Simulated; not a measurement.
# Fe4Y2In2, a composed functional: a self-consistent calculation at fixed positions

Program: an electronic-structure code (development build), plane waves with its own PAW datasets. The cell is a known structure type with other elements put in, then strained and with its atoms displaced. It was generated, and needn't be a real material.

## Input

Lengths are in Å, energies in eV and positions fractional. Keys for the starting density, mixing and convergence are left out.

```yaml
crystal:
  lattice:
    - [2.210359, 3.819612, 0.014555]
    - [-2.198763, 3.812916, -0.005241]
    - [0.039347, 0.010689, 8.751921]
  atoms:
    - { symbol: Fe, position: [0.232757, 0.385093, 0.570947] }
    - { symbol: Fe, position: [0.777989, 0.566274, 0.094804] }
    - { symbol: Fe, position: [0.311452, 0.362503, 0.89194] }
    - { symbol: Fe, position: [0.646118, 0.650982, 0.429247] }
    - { symbol: "Y", position: [0.344849, 0.315114, 0.256498] }
    - { symbol: "Y", position: [0.630581, 0.628688, 0.745313] }
    - { symbol: In, position: [0.976755, 0.93176, 0.032891] }
    - { symbol: In, position: [0.955287, 0.041237, 0.523348] }
kpoints:
  mp_grid: { grid: [3, 3, 1], shift: [0, 0, 0] }
magnetization:
  spin_polarized: false
scf:
  occupations: { method: fermi_dirac, width: 0.0542 }
hamiltonian:
  pseudopotentials: { kind: paw }
  xc: { exchange: pbe, correlation: pbe, exx: { coeff: 0.096 } }
basis:
  ecutwfc: 420
```

## Result

The hybrid ran on the mesh above. Its free energy and density were then corrected to a 5×5×2 mesh, by adding the change that a PBE run showed between the two meshes.

- Free energy: -36809.9901 eV per cell, -4601.2488 eV per atom (its zero depends on the PAW datasets)
- Valence electrons: 112
- k-points at the start of the run: 5
- Spin: not polarised

Electrons near each atom are the smooth valence density's integral over a sphere (radii in Å: Fe 1.40, Y 1.40, In 1.40). The spheres may overlap, only waves up to 11 Å⁻¹ are summed, and the values aren't ionic charges.

| Atom | Electrons |
|---|---|
| Fe 1 | 15.84 |
| Fe 2 | 15.86 |
| Fe 3 | 15.60 |
| Fe 4 | 15.70 |
| Y 5 | 9.01 |
| Y 6 | 9.03 |
| In 7 | 11.85 |
| In 8 | 11.84 |

Long-wave Fourier components of the smooth valence density, as its integral over the cell times exp(-iG·r), in electrons:

| h k l | d, Å | Re | Im |
|---|---|---|---|
| 0 0 1 | 8.752 | -3.88 | 0.33 |
| 0 0 2 | 4.376 | 28.5 | -6.05 |
| 1 0 0 | 3.823 | 0.42 | 1.38 |
| 1 1 0 | 3.816 | -13.8 | 1.23 |
| 0 1 0 | 3.813 | -27.8 | -2.49 |
| 1 0 1 | 3.515 | 18.3 | 0.71 |
| 0 1 -1 | 3.504 | -8.62 | 2.71 |
| 1 1 1 | 3.501 | -9.13 | 8.26 |
| 1 1 -1 | 3.495 | 9.24 | 6.91 |
| 1 0 -1 | 3.492 | -9.80 | 4.00 |
| 0 1 1 | 3.487 | 6.47 | -0.91 |
| 0 0 3 | 2.917 | -12.4 | -2.09 |
| 1 0 2 | 2.892 | 22.3 | -13.3 |
| 0 1 -2 | 2.884 | 2.55 | 3.72 |

This state isn't known to be the ground state.
